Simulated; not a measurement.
# Zr2P12Li4F, r2SCAN: a self-consistent calculation at fixed positions

Program: an electronic-structure code (development build), plane waves with its own PAW datasets. The cell is a crystal's, with a point defect. It was generated, and needn't be a real material.

## Input

Lengths are in Å, energies in eV and positions fractional. Keys for the starting density, mixing and convergence are left out.

```yaml
crystal:
  lattice:
    - [2.877883, 5.01764, -0.034434]
    - [-2.896677, 5.02849, 0.011634]
    - [-0.086296, -0.024658, 10.693268]
  atoms:
    - { symbol: Zr, position: [0.013586, 0.004343, 0.99805] }
    - { symbol: Zr, position: [0.012058, 0.987446, 0.501245] }
    - { symbol: P, position: [0.679473, 0.333458, 0.129208] }
    - { symbol: P, position: [0.663888, 0.314556, 0.630424] }
    - { symbol: P, position: [0.00823, 0.677412, 0.128818] }
    - { symbol: P, position: [0.992422, 0.67431, 0.626183] }
    - { symbol: P, position: [0.339398, 0.991321, 0.134667] }
    - { symbol: P, position: [0.321606, 0.999433, 0.623223] }
    - { symbol: P, position: [0.997677, 0.3418, 0.369207] }
    - { symbol: P, position: [0.001895, 0.331409, 0.87271] }
    - { symbol: P, position: [0.329495, 0.654512, 0.368129] }
    - { symbol: P, position: [0.34115, 0.66283, 0.875086] }
    - { symbol: P, position: [0.677209, 0.000775, 0.369948] }
    - { symbol: P, position: [0.667696, 0.012343, 0.873902] }
    - { symbol: Li, position: [0.326252, 0.330751, 0.263325] }
    - { symbol: Li, position: [0.330362, 0.342076, 0.745155] }
    - { symbol: Li, position: [0.659923, 0.663112, 0.250564] }
    - { symbol: Li, position: [0.667724, 0.672933, 0.745635] }
    - { symbol: F, position: [0.638396, 0.651526, 0.033241] }
kpoints:
  mp_grid: { grid: [4, 4, 2], shift: [0.5, 0.5, 0.5] }
magnetization:
  spin_polarized: false
scf:
  occupations: { method: fermi_dirac }
  lower_state_search: "off"
hamiltonian:
  pseudopotentials: { kind: paw }
  xc: r2scan
total_charge: 1
basis:
  ecutwfc: 500
```

## Result

- Free energy: -19122.2212 eV per cell, -1006.4327 eV per atom (its zero depends on the PAW datasets)
- Energy extrapolated to zero smearing: -19122.0448 eV per cell
- Valence electrons: 102
- k-points at the start of the run: 16
- Spin: not polarised

Electrons near each atom are the smooth valence density's integral over a sphere (radii in Å: Zr 1.40, P 1.39, Li 1.40, F 0.96). The spheres may overlap, only waves up to 11 Å⁻¹ are summed, and the values aren't ionic charges.

| Atom | Electrons |
|---|---|
| Zr 1 | 10.97 |
| Zr 2 | 10.97 |
| P 3 | 4.32 |
| P 4 | 4.18 |
| P 5 | 4.21 |
| P 6 | 4.30 |
| P 7 | 4.31 |
| P 8 | 4.36 |
| P 9 | 4.20 |
| P 10 | 4.30 |
| P 11 | 4.25 |
| P 12 | 4.23 |
| P 13 | 4.24 |
| P 14 | 4.21 |
| Li 15 | 3.74 |
| Li 16 | 3.62 |
| Li 17 | 3.71 |
| Li 18 | 3.51 |
| F 19 | 6.69 |

Long-wave Fourier components of the smooth valence density, as its integral over the cell times exp(-iG·r), in electrons:

| h k l | d, Å | Re | Im |
|---|---|---|---|
| 0 0 1 | 10.692 | 6.27 | -1.70 |
| 0 0 2 | 5.346 | 12.7 | -2.27 |
| 1 1 0 | 5.023 | 12.7 | -6.33 |
| 0 1 0 | 5.014 | 9.93 | 5.47 |
| 1 0 0 | 4.998 | 9.78 | 3.36 |
| 0 1 1 | 4.560 | -2.03 | 5.42 |
| 1 0 -1 | 4.556 | -4.69 | 3.90 |
| 1 1 -1 | 4.554 | 0.58 | -7.95 |
| 1 1 1 | 4.538 | -2.52 | -6.94 |
| 0 1 -1 | 4.520 | -4.85 | 2.95 |
| 1 0 1 | 4.500 | -3.19 | 5.62 |
| 1 0 -2 | 3.681 | 13.7 | 1.56 |
| 0 1 2 | 3.679 | 18.7 | 5.29 |
| 1 1 -2 | 3.669 | 20.2 | -6.13 |

This state isn't known to be the ground state.
